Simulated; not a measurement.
# Zr, r2SCAN: a self-consistent calculation at fixed positions

Program: an electronic-structure code (development build), plane waves with its own PAW datasets. The system is an isolated atom, molecule or cluster in a periodic box.

## Input

Lengths are in Å, energies in eV and positions fractional. Keys for the starting density, mixing and convergence are left out.

```yaml
crystal:
  lattice:
    - [11.523727, 0.0, 0.0]
    - [0.0, 8.71175, 0.0]
    - [0.0, 0.0, 8.255421]
  atoms:
    - { symbol: Zr, position: [0.904364, 0.386804, 0.776785] }
kpoints:
  mp_grid: { grid: [1, 1, 1], shift: [0.0, 0.0, 0.0] }
magnetization:
  spin_polarized: false
scf:
  occupations: { method: fermi_dirac }
  lower_state_search: "off"
hamiltonian:
  pseudopotentials: { kind: paw }
  xc: r2scan
basis:
  ecutwfc: 500
```

## Result

- Free energy: -4187.6841 eV per cell, -4187.6841 eV per atom (its zero depends on the PAW datasets)
- Energy extrapolated to zero smearing: -4187.4339 eV per cell
- Valence electrons: 12
- k-points at the start of the run: 1
- Spin: not polarised

Electrons near each atom are the smooth valence density's integral over a sphere (radii in Å: Zr 1.40). The spheres may overlap, only waves up to 11 Å⁻¹ are summed, and the values aren't ionic charges.

| Atom | Electrons |
|---|---|
| Zr 1 | 9.65 |

Long-wave Fourier components of the smooth valence density, as its integral over the cell times exp(-iG·r), in electrons:

| h k l | d, Å | Re | Im |
|---|---|---|---|
| 1 0 0 | 11.524 | 9.24 | 6.33 |
| 0 1 0 | 8.712 | -8.07 | -6.96 |
| 0 0 1 | 8.255 | 1.76 | 10.4 |
| 1 1 0 | 6.949 | -2.57 | -9.70 |
| 1 -1 0 | 6.949 | -9.97 | 1.10 |
| 1 0 1 | 6.711 | -4.15 | 8.99 |
| 1 0 -1 | 6.711 | 6.89 | -7.11 |
| 0 1 1 | 5.992 | 4.90 | -8.12 |
| 0 1 -1 | 5.992 | -7.30 | 6.05 |
| 2 0 0 | 5.762 | 3.38 | 8.73 |
| 1 1 1 | 5.316 | 8.18 | -3.72 |
| 1 1 -1 | 5.316 | -8.95 | 0.81 |
| 1 -1 1 | 5.316 | -2.47 | -8.64 |
| 1 -1 -1 | 5.316 | -0.52 | 8.98 |

A later search on this cell and these settings reached a state 179 meV per atom lower, so the state above isn't the ground state.
